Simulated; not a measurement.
# Ag4Hg2S4, PBE with spin-orbit coupling: a self-consistent calculation at fixed positions

Program: an electronic-structure code (development build), plane waves with its own PAW datasets. The cell is strained, with displaced atoms. It was generated, and needn't be a real material.

## Input

Lengths are in Å, energies in eV and positions fractional. Keys for the starting density, mixing and convergence are left out.

```yaml
crystal:
  lattice:
    - [4.097713, 0.045866, 0.003169]
    - [0.090894, 8.331903, 0.131284]
    - [-1.960363, 0.081153, 5.973538]
  atoms:
    - { symbol: Ag, position: [0.63993, 0.152942, 0.401382] }
    - { symbol: Ag, position: [0.389159, 0.658317, 0.102962] }
    - { symbol: Ag, position: [0.379486, 0.842427, 0.589843] }
    - { symbol: Ag, position: [0.618847, 0.342517, 0.910253] }
    - { symbol: Hg, position: [0.971648, 0.006992, 0.000353] }
    - { symbol: Hg, position: [0.00814, 0.49023, 0.492474] }
    - { symbol: S, position: [0.199175, 0.364991, 0.244871] }
    - { symbol: S, position: [0.80019, 0.861761, 0.275195] }
    - { symbol: S, position: [0.797038, 0.620636, 0.770607] }
    - { symbol: S, position: [0.229653, 0.132904, 0.749796] }
kpoints:
  mp_grid: { grid: [5, 2, 3], shift: [0.0, 0.5, 0.0] }
magnetization:
  noncollinear: true
  spin_orbit: true
scf:
  occupations: { method: fermi_dirac, width: 0.0346 }
hamiltonian:
  pseudopotentials: { kind: paw_fr }
  xc: pbe
basis:
  ecutwfc: 420
```

## Result

- Free energy: -61688.2708 eV per cell, -6168.8271 eV per atom (its zero depends on the PAW datasets)
- Energy extrapolated to zero smearing: -61688.2708 eV per cell
- Valence electrons: 140
- k-points at the start of the run: 15
- Spin: spinor wavefunctions, with every site's spin moment under 0.01 μB

Electrons near each atom are the smooth valence density's integral over a sphere (radii in Å: Ag 1.40, Hg 1.40, S 1.32). The spheres may overlap, only waves up to 11 Å⁻¹ are summed, and the values aren't ionic charges.

| Atom | Electrons |
|---|---|
| Ag 1 | 17.97 |
| Ag 2 | 17.96 |
| Ag 3 | 17.97 |
| Ag 4 | 18.02 |
| Hg 5 | 18.65 |
| Hg 6 | 18.72 |
| S 7 | 5.46 |
| S 8 | 5.36 |
| S 9 | 5.30 |
| S 10 | 5.34 |

Long-wave Fourier components of the smooth valence density, as its integral over the cell times exp(-iG·r), in electrons:

| h k l | d, Å | Re | Im |
|---|---|---|---|
| 0 1 0 | 8.327 | 0.12 | -1.83 |
| 0 0 1 | 5.973 | -0.24 | -2.76 |
| 0 1 1 | 4.931 | 3.17 | -0.63 |
| 0 1 -1 | 4.779 | 1.74 | -1.71 |
| 0 2 0 | 4.163 | 5.79 | 0.21 |
| 1 0 0 | 3.893 | -8.88 | 3.49 |
| 1 0 -1 | 3.857 | -2.68 | 4.11 |
| 1 1 0 | 3.570 | 23.3 | 0.64 |
| 1 1 -1 | 3.513 | 25.5 | 2.90 |
| 1 -1 -1 | 3.487 | 24.4 | -2.06 |
| 1 -1 0 | 3.485 | -22.8 | 6.05 |
| 0 2 1 | 3.470 | -16.3 | -2.85 |
| 0 2 -1 | 3.364 | 15.5 | -3.50 |
| 0 0 2 | 2.986 | 32.9 | 2.20 |

This state isn't known to be the ground state.
